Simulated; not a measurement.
# CO4, PBE: a self-consistent calculation at fixed positions

Program: an electronic-structure code (development build), plane waves with its own PAW datasets. The system is an isolated atom, molecule or cluster in a periodic box.

## Input

Lengths are in Å, energies in eV and positions fractional. Keys for the starting density, mixing and convergence are left out.

```yaml
crystal:
  lattice:
    - [11.261894, 0.0, 0.0]
    - [0.0, 11.261894, 0.0]
    - [0.0, 0.0, 11.261894]
  atoms:
    - { symbol: C, position: [0.5, 0.5, 0.5] }
    - { symbol: O, position: [0.560371112, 0.560371112, 0.560371112] }
    - { symbol: O, position: [0.560371112, 0.439628888, 0.439628888] }
    - { symbol: O, position: [0.439628888, 0.560371112, 0.439628888] }
    - { symbol: O, position: [0.439628888, 0.439628888, 0.560371112] }
  symmetry: { detect: false, time_reversal: true }
kpoints:
  mp_grid: { grid: [1, 1, 1], shift: [0.0, 0.0, 0.0] }
magnetization:
  spin_polarized: false
scf:
  occupations: { method: fermi_dirac }
  lower_state_search: "off"
hamiltonian:
  pseudopotentials: { kind: paw }
  xc: pbe
basis:
  ecutwfc: 420
```

## Result

- Free energy: -2504.8367 eV per cell, -500.9673 eV per atom (its zero depends on the PAW datasets)
- Energy extrapolated to zero smearing: -2504.6457 eV per cell
- Valence electrons: 28
- k-points at the start of the run: 1
- Spin: not polarised

Electrons near each atom are the smooth valence density's integral over a sphere (radii in Å: C 1.06, O 0.95). The spheres may overlap, only waves up to 11 Å⁻¹ are summed, and the values aren't ionic charges.

| Atom | Electrons |
|---|---|
| C 1 | 9.01 |
| O 2 | 5.89 |
| O 3 | 5.89 |
| O 4 | 5.89 |
| O 5 | 5.89 |

Long-wave Fourier components of the smooth valence density, as its integral over the cell times exp(-iG·r), in electrons:

| h k l | d, Å | Re | Im |
|---|---|---|---|
| 0 0 1 | 11.262 | -25.5 | 0.00 |
| 0 1 0 | 11.262 | -25.5 | 0.00 |
| 1 0 0 | 11.262 | -25.5 | 0.00 |
| 0 1 1 | 7.963 | 23.3 | 0.00 |
| 0 1 -1 | 7.963 | 23.3 | 0.00 |
| 1 0 1 | 7.963 | 23.3 | 0.00 |
| 1 0 -1 | 7.963 | 23.3 | 0.00 |
| 1 1 0 | 7.963 | 23.3 | 0.00 |
| 1 -1 0 | 7.963 | 23.3 | 0.00 |
| 1 1 1 | 6.502 | -21.2 | -1.18 |
| 1 1 -1 | 6.502 | -21.2 | 1.18 |
| 1 -1 1 | 6.502 | -21.2 | 1.18 |
| 1 -1 -1 | 6.502 | -21.2 | -1.18 |
| 0 0 2 | 5.631 | 19.0 | 0.00 |

This state isn't known to be the ground state.
